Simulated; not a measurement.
# BaTiO3, PBE0: a self-consistent calculation at fixed positions

Program: an electronic-structure code (development build), plane waves with its own PAW datasets. The cell matches entry 1513252 of the Crystallography Open Database, at 0.965 times its volume per atom.

## Input

Lengths are in Å, energies in eV and positions fractional. Keys for the starting density, mixing and convergence are left out.

```yaml
crystal:
  lattice:
    - [3.94318591, 0.0, 0.0]
    - [0.0, 3.94318591, 0.0]
    - [0.0, 0.0, 3.99328478]
  atoms:
    - { symbol: Ba, position: [0.0, 0.0, 0.0] }
    - { symbol: Ti, position: [0.5, 0.5, 0.476], spin: 1.0 }
    - { symbol: O, position: [0.5, 0.5, 0.043] }
    - { symbol: O, position: [0.0, 0.5, 0.533] }
    - { symbol: O, position: [0.5, 0.0, 0.533] }
kpoints:
  mp_grid: { grid: [3, 3, 3], shift: [0, 0, 0] }
magnetization:
  spin_polarized: true
scf:
  occupations: { method: fermi_dirac }
hamiltonian:
  pseudopotentials: { kind: paw }
  xc: pbe0
basis:
  ecutwfc: 420
```

## Result

The hybrid ran on the mesh above. Its free energy and density were then corrected to a 5×5×5 mesh, by adding the change that a PBE run showed between the two meshes.

- Free energy: -10162.8879 eV per cell, -2032.5776 eV per atom (its zero depends on the PAW datasets)
- Valence electrons: 40
- k-points at the start of the run: 6
- Spin: collinear, with every site's spin moment under 0.01 μB

Electrons near each atom are the smooth valence density's integral over a sphere (radii in Å: Ba 1.40, Ti 1.40, O 0.95). The spheres may overlap, only waves up to 11 Å⁻¹ are summed, and the values aren't ionic charges.

| Atom | Electrons |
|---|---|
| Ba 1 | 7.46 |
| Ti 2 | 12.13 |
| O 3 | 5.82 |
| O 4 | 5.78 |
| O 5 | 5.78 |

Long-wave Fourier components of the smooth valence density, as its integral over the cell times exp(-iG·r), in electrons:

| h k l | d, Å | Re | Im |
|---|---|---|---|
| 0 0 1 | 3.993 | -8.43 | -0.56 |
| 0 1 0 | 3.943 | -8.46 | 0.00 |
| 1 0 0 | 3.943 | -8.46 | 0.00 |
| 0 1 1 | 2.806 | 5.48 | 2.21 |
| 0 1 -1 | 2.806 | 5.48 | -2.21 |
| 1 0 1 | 2.806 | 5.48 | 2.21 |
| 1 0 -1 | 2.806 | 5.48 | -2.21 |
| 1 1 0 | 2.788 | 5.31 | 0.00 |
| 1 -1 0 | 2.788 | 5.31 | 0.00 |
| 1 1 1 | 2.286 | 6.80 | -3.33 |
| 1 1 -1 | 2.286 | 6.80 | 3.33 |
| 1 -1 1 | 2.286 | 6.80 | -3.33 |
| 1 -1 -1 | 2.286 | 6.80 | 3.33 |
| 0 0 2 | 1.997 | 13.6 | -2.68 |

This state isn't known to be the ground state. A hybrid can settle in a wrong state on a partly filled d or f shell, so these values are doubtful.
